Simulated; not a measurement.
# TbB2, PBE with spin-orbit coupling: a self-consistent calculation at fixed positions

Program: an electronic-structure code (development build), plane waves with its own PAW datasets. The cell is a known structure type with other elements put in, at an estimated volume. It was generated, and needn't be a real material.

## Input

Lengths are in Å, energies in eV and positions fractional. Keys for the starting density, mixing and convergence are left out.

```yaml
crystal:
  lattice:
    - [0.0, 2.61325979, 2.61325979]
    - [2.61325979, 0.0, 2.61325979]
    - [2.61325979, 2.61325979, 0.0]
  atoms:
    - { symbol: Tb, position: [0.0, 0.0, 0.0], spin: 6, spin_axis: [0.016, 0.77716, -0.6291] }
    - { symbol: B, position: [0.25, 0.25, 0.25] }
    - { symbol: B, position: [0.75, 0.75, 0.75] }
kpoints:
  mp_grid: { grid: [6, 6, 6], shift: [0.0, 0.0, 0.0] }
magnetization:
  noncollinear: true
  spin_orbit: true
scf:
  occupations: { method: fermi_dirac }
hamiltonian:
  pseudopotentials: { kind: paw_fr }
  xc: pbe
basis:
  ecutwfc: 420
```

## Result

- Free energy: -10262.4953 eV per cell, -3420.8318 eV per atom (its zero depends on the PAW datasets)
- Energy extrapolated to zero smearing: -10262.4344 eV per cell
- Valence electrons: 25
- k-points at the start of the run: 112
- Spin: spinor wavefunctions
- Total spin moment of the cell: about (0.0, 5.6, 0.0) μB

Electrons near each atom are the smooth valence density's integral over a sphere (radii in Å: Tb 1.40, B 1.15). The spheres may overlap, only waves up to 11 Å⁻¹ are summed, and the values aren't ionic charges. The spin moments are the program's own, under a smooth weight round each atom that overlaps its neighbours', so an atom can show some of a neighbour's spin and they needn't add up to the total.

| Atom | Electrons | Spin moment (x, y, z), μB |
|---|---|---|
| Tb 1 | 17.71 | 0.01, 5.64, 0.02 |
| B 2 | 2.83 | 0.00, 0.10, 0.00 |
| B 3 | 2.83 | 0.00, 0.10, 0.00 |

Long-wave Fourier components of the smooth valence density, as the integral over the cell of the density times exp(-iG·r), in electrons:

| h k l | d, Å | Re | Im |
|---|---|---|---|
| 0 0 1 | 3.018 | 11.6 | 0.00 |
| 0 1 0 | 3.018 | 11.6 | 0.00 |
| 1 0 0 | 3.018 | 11.6 | 0.00 |
| 1 1 1 | 3.018 | 11.6 | 0.00 |
| 0 1 1 | 2.613 | 8.11 | 0.00 |
| 1 0 1 | 2.613 | 8.11 | 0.00 |
| 1 1 0 | 2.613 | 8.11 | 0.00 |
| 0 1 -1 | 1.848 | 7.28 | 0.00 |
| 1 0 -1 | 1.848 | 7.28 | 0.00 |
| 1 1 2 | 1.848 | 7.28 | 0.00 |
| 1 -1 0 | 1.848 | 7.28 | 0.00 |
| 1 2 1 | 1.848 | 7.28 | 0.00 |
| 2 1 1 | 1.848 | 7.28 | 0.00 |
| 0 1 2 | 1.576 | 4.97 | 0.00 |

This state isn't known to be the ground state. An open f shell has many self-consistent states, and a run often ends in a higher one.
